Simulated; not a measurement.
# Zr4C2S2, a composed functional: a self-consistent calculation at fixed positions

Program: an electronic-structure code (development build), plane waves with its own PAW datasets. The cell is strained, with displaced atoms. It was generated, and needn't be a real material.

## Input

Lengths are in Å, energies in eV and positions fractional. Keys for the starting density, mixing and convergence are left out.

```yaml
crystal:
  lattice:
    - [1.790966, 2.978228, 0.040482]
    - [-1.732515, 2.944481, 0.085043]
    - [-0.158901, 0.258432, 12.397878]
  atoms:
    - { symbol: Zr, position: [0.32187, 0.348709, 0.091752] }
    - { symbol: Zr, position: [0.644865, 0.659089, 0.607501] }
    - { symbol: Zr, position: [0.382418, 0.296957, 0.410325] }
    - { symbol: Zr, position: [0.72961, 0.672533, 0.884857] }
    - { symbol: C, position: [0.98919, 0.950162, 0.023241] }
    - { symbol: C, position: [0.928892, 0.052253, 0.511248] }
    - { symbol: S, position: [0.672217, 0.624122, 0.241362] }
    - { symbol: S, position: [0.347925, 0.314236, 0.747067] }
kpoints:
  mp_grid: { grid: [4, 4, 1], shift: [0, 0, 0] }
magnetization:
  spin_polarized: false
scf:
  occupations: { method: cold, width: 0.0575 }
hamiltonian:
  pseudopotentials: { kind: paw }
  xc: { preset: r2scan0, exx: 0.277 }
basis:
  ecutwfc: 500
```

## Result

The hybrid ran on the mesh above. Its free energy and density were then corrected to a 6×6×2 mesh, by adding the change that an r2SCAN run showed between the two meshes.

- Free energy: -19101.2387 eV per cell, -2387.6548 eV per atom (its zero depends on the PAW datasets)
- Valence electrons: 68
- k-points at the start of the run: 10
- Spin: not polarised

Electrons near each atom are the smooth valence density's integral over a sphere (radii in Å: Zr 1.40, C 1.06, S 1.32). The spheres may overlap, only waves up to 11 Å⁻¹ are summed, and the values aren't ionic charges.

| Atom | Electrons |
|---|---|
| Zr 1 | 10.35 |
| Zr 2 | 10.20 |
| Zr 3 | 10.09 |
| Zr 4 | 10.01 |
| C 5 | 3.96 |
| C 6 | 3.92 |
| S 7 | 5.48 |
| S 8 | 5.68 |

Long-wave Fourier components of the smooth valence density, as the integral over the cell of the density times exp(-iG·r), in electrons:

| h k l | d, Å | Re | Im |
|---|---|---|---|
| 0 0 1 | 12.386 | -0.26 | 2.08 |
| 0 0 2 | 6.193 | 8.86 | -2.25 |
| 0 0 3 | 4.129 | -2.01 | -2.64 |
| 0 0 4 | 3.097 | -9.02 | -2.18 |
| 1 0 0 | 3.054 | -9.58 | 2.67 |
| 0 1 0 | 3.000 | -9.28 | -0.85 |
| 1 0 -1 | 2.966 | 11.2 | -1.60 |
| 1 0 1 | 2.965 | -3.22 | -0.69 |
| 1 1 0 | 2.959 | -9.30 | 2.43 |
| 0 1 1 | 2.945 | -8.54 | 2.01 |
| 1 1 1 | 2.906 | 4.05 | -0.20 |
| 0 1 -1 | 2.887 | 6.34 | 2.71 |
| 1 1 -1 | 2.851 | -8.76 | 4.24 |
| 0 1 2 | 2.748 | 4.28 | -0.86 |

This state isn't known to be the ground state.
